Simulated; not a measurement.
# Pd2H2, r2SCAN: a self-consistent calculation at fixed positions

Program: an electronic-structure code (development build), plane waves with its own PAW datasets. The cell is strained, with displaced atoms. It was generated, and needn't be a real material.

## Input

Lengths are in Å, energies in eV and positions fractional. Keys for the starting density, mixing and convergence are left out.

```yaml
crystal:
  lattice:
    - [-2.133457, -0.20579, 2.017597]
    - [2.104764, -0.048565, 1.988903]
    - [0.157225, 3.972456, -0.254355]
  atoms:
    - { symbol: Pd, position: [0.997353, 0.006294, 0.017895] }
    - { symbol: Pd, position: [0.510292, 0.4913, 0.493345] }
    - { symbol: H, position: [0.988744, 0.022806, 0.492487] }
    - { symbol: H, position: [0.507787, 0.51156, 0.052761] }
kpoints:
  mp_grid: { grid: [6, 6, 5], shift: [0.0, 0.5, 0.5] }
magnetization:
  spin_polarized: false
scf:
  occupations: { method: cold, width: 0.0443 }
  lower_state_search: "off"
hamiltonian:
  pseudopotentials: { kind: paw }
  xc: r2scan
basis:
  ecutwfc: 500
```

## Result

- Free energy: -14003.3209 eV per cell, -3500.8302 eV per atom (its zero depends on the PAW datasets)
- Energy extrapolated to zero smearing: -14003.3208 eV per cell
- Valence electrons: 38
- k-points at the start of the run: 90
- Spin: not polarised

Electrons near each atom are the smooth valence density's integral over a sphere (radii in Å: Pd 1.40, H 0.66). The spheres may overlap, only waves up to 11 Å⁻¹ are summed, and the values aren't ionic charges.

| Atom | Electrons |
|---|---|
| Pd 1 | 17.52 |
| Pd 2 | 17.56 |
| H 3 | 0.63 |
| H 4 | 0.65 |

Long-wave Fourier components of the smooth valence density, as the integral over the cell of the density times exp(-iG·r), in electrons:

| h k l | d, Å | Re | Im |
|---|---|---|---|
| 0 0 1 | 3.940 | -0.11 | -2.43 |
| 1 0 0 | 2.909 | 0.02 | 1.00 |
| 0 1 0 | 2.889 | 0.01 | -1.12 |
| 1 0 -1 | 2.520 | 18.8 | 0.05 |
| 0 1 -1 | 2.376 | 17.7 | 0.76 |
| 0 1 1 | 2.287 | 16.8 | -0.24 |
| 1 0 1 | 2.194 | 16.0 | -0.88 |
| 1 -1 0 | 2.114 | 16.9 | -0.41 |
| 1 1 0 | 1.991 | 15.5 | -0.32 |
| 0 0 2 | 1.970 | 15.0 | -1.21 |
| 1 -1 -1 | 1.925 | -0.02 | 2.40 |
| 1 1 -1 | 1.875 | -0.02 | 1.09 |
| 1 -1 1 | 1.807 | 0.01 | -0.09 |
| 1 0 -2 | 1.753 | -0.05 | 2.12 |

This state isn't known to be the ground state.
